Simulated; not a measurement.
# F8Cs2As2, r2SCAN: a self-consistent calculation at fixed positions

Program: an electronic-structure code (development build), plane waves with its own PAW datasets. The cell is strained, with displaced atoms. It was generated, and needn't be a real material.

## Input

Lengths are in Å, energies in eV and positions fractional. Keys for the starting density, mixing and convergence are left out.

```yaml
crystal:
  lattice:
    - [6.56838, -0.054345, -0.021701]
    - [-0.04014, 4.811309, 0.063926]
    - [-3.182594, 0.129483, 7.863531]
  atoms:
    - { symbol: F, position: [0.505621, 0.974899, 0.679976] }
    - { symbol: F, position: [0.458585, 0.469465, 0.292017] }
    - { symbol: Cs, position: [0.124252, 0.826311, 0.791658] }
    - { symbol: Cs, position: [0.917858, 0.2745, 0.219143] }
    - { symbol: F, position: [0.471804, 0.388611, 0.869441] }
    - { symbol: F, position: [0.512891, 0.837806, 0.112347] }
    - { symbol: As, position: [0.530554, 0.293915, 0.690422] }
    - { symbol: As, position: [0.417362, 0.807104, 0.287144] }
    - { symbol: F, position: [0.800045, 0.282999, 0.813016] }
    - { symbol: F, position: [0.156448, 0.825792, 0.15961] }
    - { symbol: F, position: [0.23809, 0.258758, 0.591751] }
    - { symbol: F, position: [0.774145, 0.748975, 0.43805] }
kpoints:
  mp_grid: { grid: [3, 4, 3], shift: [0.0, 0.0, 0.5] }
magnetization:
  spin_polarized: false
scf:
  occupations: { method: fermi_dirac, width: 0.0268 }
  lower_state_search: "off"
hamiltonian:
  pseudopotentials: { kind: paw }
  xc: r2scan
basis:
  ecutwfc: 500
```

## Result

- Free energy: -27583.4396 eV per cell, -2298.6200 eV per atom (its zero depends on the PAW datasets)
- Energy extrapolated to zero smearing: -27583.4396 eV per cell
- Valence electrons: 104
- k-points at the start of the run: 19
- Spin: not polarised

Electrons near each atom are the smooth valence density's integral over a sphere (radii in Å: F 0.96, Cs 1.40, As 1.40). The spheres may overlap, only waves up to 11 Å⁻¹ are summed, and the values aren't ionic charges.

| Atom | Electrons |
|---|---|
| F 1 | 7.00 |
| F 2 | 6.85 |
| Cs 3 | 6.69 |
| Cs 4 | 6.68 |
| F 5 | 6.79 |
| F 6 | 6.75 |
| As 7 | 17.17 |
| As 8 | 16.00 |
| F 9 | 6.87 |
| F 10 | 6.89 |
| F 11 | 6.83 |
| F 12 | 6.69 |

Long-wave Fourier components of the smooth valence density, as its integral over the cell times exp(-iG·r), in electrons:

| h k l | d, Å | Re | Im |
|---|---|---|---|
| 0 0 1 | 7.851 | -5.74 | 1.25 |
| 1 0 0 | 6.080 | -32.8 | -6.54 |
| 1 0 -1 | 6.037 | 11.9 | 2.41 |
| 0 1 0 | 4.810 | 2.28 | -0.30 |
| 0 1 1 | 4.150 | 32.6 | 0.79 |
| 1 0 1 | 4.113 | -1.67 | -4.15 |
| 1 0 -2 | 4.073 | 26.4 | 1.90 |
| 0 1 -1 | 4.054 | -31.9 | 5.11 |
| 0 0 2 | 3.925 | -34.8 | -6.06 |
| 1 -1 -1 | 3.810 | -35.4 | -1.99 |
| 1 -1 0 | 3.782 | -5.67 | -5.72 |
| 1 1 0 | 3.762 | 11.3 | -3.81 |
| 1 1 -1 | 3.716 | 40.6 | -2.89 |
| 2 0 -1 | 3.284 | -6.64 | -2.58 |

This state isn't known to be the ground state.
